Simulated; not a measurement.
# Fe4Ni4, PBE: a self-consistent calculation at fixed positions

Program: an electronic-structure code (development build), plane waves with its own PAW datasets. The cell is strained, with displaced atoms. It was generated, and needn't be a real material.

## Input

Lengths are in Å, energies in eV and positions fractional. Keys for the starting density, mixing and convergence are left out.

```yaml
crystal:
  lattice:
    - [2.5033, 0.064316, -3.565481]
    - [0.051125, 4.948517, -0.054809]
    - [2.509163, -0.013191, 3.569627]
  atoms:
    - { symbol: Fe, position: [0.033115, 0.989825, 0.007228] }
    - { symbol: Fe, position: [0.999599, 0.513629, 0.996749] }
    - { symbol: Fe, position: [0.559383, 0.052584, 0.526731] }
    - { symbol: Fe, position: [0.518164, 0.508228, 0.528083] }
    - { symbol: Ni, position: [0.012275, 0.234664, 0.550476] }
    - { symbol: Ni, position: [0.965595, 0.768275, 0.499059] }
    - { symbol: Ni, position: [0.510071, 0.237313, 0.025429] }
    - { symbol: Ni, position: [0.45852, 0.756499, 0.977794] }
kpoints:
  mp_grid: { grid: [5, 4, 5], shift: [0.0, 0.0, 0.0] }
magnetization:
  spin_polarized: false
scf:
  occupations: { method: fermi_dirac }
  lower_state_search: "off"
hamiltonian:
  pseudopotentials: { kind: paw }
  xc: pbe
basis:
  ecutwfc: 420
```

## Result

- Free energy: -41278.1649 eV per cell, -5159.7706 eV per atom (its zero depends on the PAW datasets)
- Energy extrapolated to zero smearing: -41277.8656 eV per cell
- Valence electrons: 136
- k-points at the start of the run: 51
- Spin: not polarised

Electrons near each atom are the smooth valence density's integral over a sphere (radii in Å: Fe 1.40, Ni 1.38). The spheres may overlap, only waves up to 11 Å⁻¹ are summed, and the values aren't ionic charges.

| Atom | Electrons |
|---|---|
| Fe 1 | 16.22 |
| Fe 2 | 16.03 |
| Fe 3 | 16.32 |
| Fe 4 | 16.06 |
| Ni 5 | 18.22 |
| Ni 6 | 18.10 |
| Ni 7 | 18.09 |
| Ni 8 | 18.10 |

Long-wave Fourier components of the smooth valence density, as its integral over the cell times exp(-iG·r), in electrons:

| h k l | d, Å | Re | Im |
|---|---|---|---|
| 0 1 0 | 4.947 | 4.61 | -1.72 |
| 0 0 1 | 4.105 | 0.81 | 8.61 |
| 1 0 0 | 4.097 | 0.86 | 2.76 |
| 1 0 -1 | 3.567 | -8.12 | -13.8 |
| 1 1 0 | 3.202 | 4.27 | 5.29 |
| 0 1 1 | 3.165 | 0.20 | 3.70 |
| 0 1 -1 | 3.152 | -1.42 | 5.02 |
| 1 -1 0 | 3.111 | 0.41 | -4.38 |
| 1 1 -1 | 2.924 | -6.02 | -6.70 |
| 1 -1 -1 | 2.864 | -4.54 | -3.86 |
| 1 0 1 | 2.506 | -8.31 | -10.5 |
| 0 2 0 | 2.473 | -10.3 | -8.16 |
| 1 1 1 | 2.254 | 7.29 | -5.00 |
| 1 -1 1 | 2.217 | -17.6 | -3.47 |

This state isn't known to be the ground state.
